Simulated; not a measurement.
# Ni2SmC2, a composed functional: a self-consistent calculation at fixed positions

Program: an electronic-structure code (development build), plane waves with its own PAW datasets. The cell is a known structure type with other elements put in, at an estimated volume. It was generated, and needn't be a real material.

## Input

Lengths are in Å, energies in eV and positions fractional. Keys for the starting density, mixing and convergence are left out.

```yaml
crystal:
  lattice:
    - [0.0, 3.60182113, 0.0]
    - [3.60182113, 0.0, 0.0]
    - [1.80091057, 1.80091057, -4.32098998]
  atoms:
    - { symbol: Ni, position: [0.75, 0.25, 0.5] }
    - { symbol: Ni, position: [0.25, 0.75, 0.5] }
    - { symbol: Sm, position: [0.0, 0.0, 0.0] }
    - { symbol: C, position: [0.375, 0.375, 0.25] }
    - { symbol: C, position: [0.625, 0.625, 0.75] }
kpoints:
  mp_grid: { grid: [5, 5, 4], shift: [0.0, 0.0, 0.0] }
magnetization:
  spin_polarized: false
scf:
  occupations: { method: fermi_dirac }
  lower_state_search: "off"
hamiltonian:
  pseudopotentials: { kind: paw }
  xc: { exchange: { rpw86: 0.71, b88: 0.29 }, correlation: lyp }
basis:
  ecutwfc: 420
```

## Result

- Free energy: -20514.3201 eV per cell, -4102.8640 eV per atom (its zero depends on the PAW datasets)
- Energy extrapolated to zero smearing: -20514.0465 eV per cell
- Valence electrons: 60
- k-points at the start of the run: 33
- Spin: not polarised

Electrons near each atom are the smooth valence density's integral over a sphere (radii in Å: Ni 1.38, Sm 1.40, C 1.06). The spheres may overlap, only waves up to 11 Å⁻¹ are summed, and the values aren't ionic charges.

| Atom | Electrons |
|---|---|
| Ni 1 | 18.26 |
| Ni 2 | 18.26 |
| Sm 3 | 13.85 |
| C 4 | 3.67 |
| C 5 | 3.67 |

Long-wave Fourier components of the smooth valence density, as its integral over the cell times exp(-iG·r), in electrons:

| h k l | d, Å | Re | Im |
|---|---|---|---|
| 0 0 1 | 4.321 | -19.6 | 0.00 |
| 0 1 0 | 3.325 | 5.85 | 0.00 |
| 1 0 0 | 3.325 | 5.85 | 0.00 |
| 0 1 1 | 3.325 | 5.85 | 0.00 |
| 1 0 1 | 3.325 | 5.85 | 0.00 |
| 1 1 1 | 2.547 | -13.9 | 0.00 |
| 1 -1 0 | 2.547 | -13.9 | 0.00 |
| 0 1 2 | 2.250 | 8.33 | 0.00 |
| 0 1 -1 | 2.250 | 8.33 | 0.00 |
| 1 0 2 | 2.250 | 8.33 | 0.00 |
| 1 0 -1 | 2.250 | 8.33 | 0.00 |
| 1 1 0 | 2.194 | 28.5 | 0.00 |
| 1 1 2 | 2.194 | 28.5 | 0.00 |
| 1 -1 1 | 2.194 | 28.5 | 0.00 |

A later search on this cell and these settings reached a state 5.9 meV per atom lower, so the state above isn't the ground state.
